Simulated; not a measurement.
# O8H4P2Cs2, r2SCAN: a self-consistent calculation at fixed positions

Program: an electronic-structure code (development build), plane waves with its own PAW datasets. The cell is strained, with displaced atoms. It was generated, and needn't be a real material.

## Input

Lengths are in Å, energies in eV and positions fractional. Keys for the starting density, mixing and convergence are left out.

```yaml
crystal:
  lattice:
    - [8.00754, 0.175666, -0.044211]
    - [0.141718, 6.540744, -0.242622]
    - [-1.530101, -0.209686, 4.824321]
  atoms:
    - { symbol: O, position: [0.323921, 0.760655, 0.845119] }
    - { symbol: O, position: [0.684817, 0.257572, 0.16531] }
    - { symbol: H, position: [0.345889, 0.756968, 0.183156] }
    - { symbol: H, position: [0.643946, 0.255275, 0.800933] }
    - { symbol: P, position: [0.233049, 0.749967, 0.524738] }
    - { symbol: P, position: [0.758333, 0.249845, 0.458117] }
    - { symbol: O, position: [0.390901, 0.73743, 0.389692] }
    - { symbol: O, position: [0.606905, 0.237105, 0.610085] }
    - { symbol: H, position: [0.00077, 0.511298, 0.507902] }
    - { symbol: H, position: [0.996845, 0.009776, 0.510772] }
    - { symbol: O, position: [0.137513, 0.547108, 0.418573] }
    - { symbol: O, position: [0.866771, 0.057162, 0.586107] }
    - { symbol: O, position: [0.878743, 0.459405, 0.587197] }
    - { symbol: O, position: [0.128647, 0.956297, 0.422386] }
    - { symbol: Cs, position: [0.266175, 0.255897, 0.046064] }
    - { symbol: Cs, position: [0.726767, 0.746841, 0.961335] }
kpoints:
  mp_grid: { grid: [3, 3, 4], shift: [0.0, 0.5, 0.0] }
magnetization:
  spin_polarized: false
scf:
  occupations: { method: fermi_dirac, width: 0.0489 }
  lower_state_search: "off"
hamiltonian:
  pseudopotentials: { kind: paw }
  xc: r2scan
basis:
  ecutwfc: 500
```

## Result

- Free energy: -17511.7831 eV per cell, -1094.4864 eV per atom (its zero depends on the PAW datasets)
- Energy extrapolated to zero smearing: -17511.7831 eV per cell
- Valence electrons: 80
- k-points at the start of the run: 19
- Spin: not polarised

Electrons near each atom are the smooth valence density's integral over a sphere (radii in Å: O 0.95, H 0.66, P 1.39, Cs 1.40). The spheres may overlap, only waves up to 11 Å⁻¹ are summed, and the values aren't ionic charges.

| Atom | Electrons |
|---|---|
| O 1 | 5.87 |
| O 2 | 6.01 |
| H 3 | 0.94 |
| H 4 | 1.18 |
| P 5 | 9.06 |
| P 6 | 9.20 |
| O 7 | 5.99 |
| O 8 | 6.05 |
| H 9 | 0.67 |
| H 10 | 0.71 |
| O 11 | 5.93 |
| O 12 | 5.92 |
| O 13 | 5.82 |
| O 14 | 5.87 |
| Cs 15 | 6.68 |
| Cs 16 | 6.68 |

Long-wave Fourier components of the smooth valence density, as its integral over the cell times exp(-iG·r), in electrons:

| h k l | d, Å | Re | Im |
|---|---|---|---|
| 1 0 0 | 7.618 | 1.45 | -0.33 |
| 0 1 0 | 6.523 | -0.40 | -0.17 |
| 1 1 0 | 5.002 | 17.2 | -0.17 |
| 1 -1 0 | 4.909 | -17.6 | 0.90 |
| 0 0 1 | 4.806 | -17.4 | -0.19 |
| 1 0 -1 | 4.777 | -5.71 | -0.01 |
| 1 1 -1 | 4.020 | -17.5 | -0.32 |
| 0 1 -1 | 4.012 | 1.38 | -0.55 |
| 2 0 0 | 3.809 | -17.9 | -0.13 |
| 0 1 1 | 3.740 | -1.44 | 1.47 |
| 1 -1 -1 | 3.707 | 15.8 | 0.28 |
| 1 0 1 | 3.598 | -16.4 | 0.45 |
| 2 0 -1 | 3.562 | -0.20 | -0.95 |
| 2 1 0 | 3.317 | -9.85 | -0.38 |

This state isn't known to be the ground state.
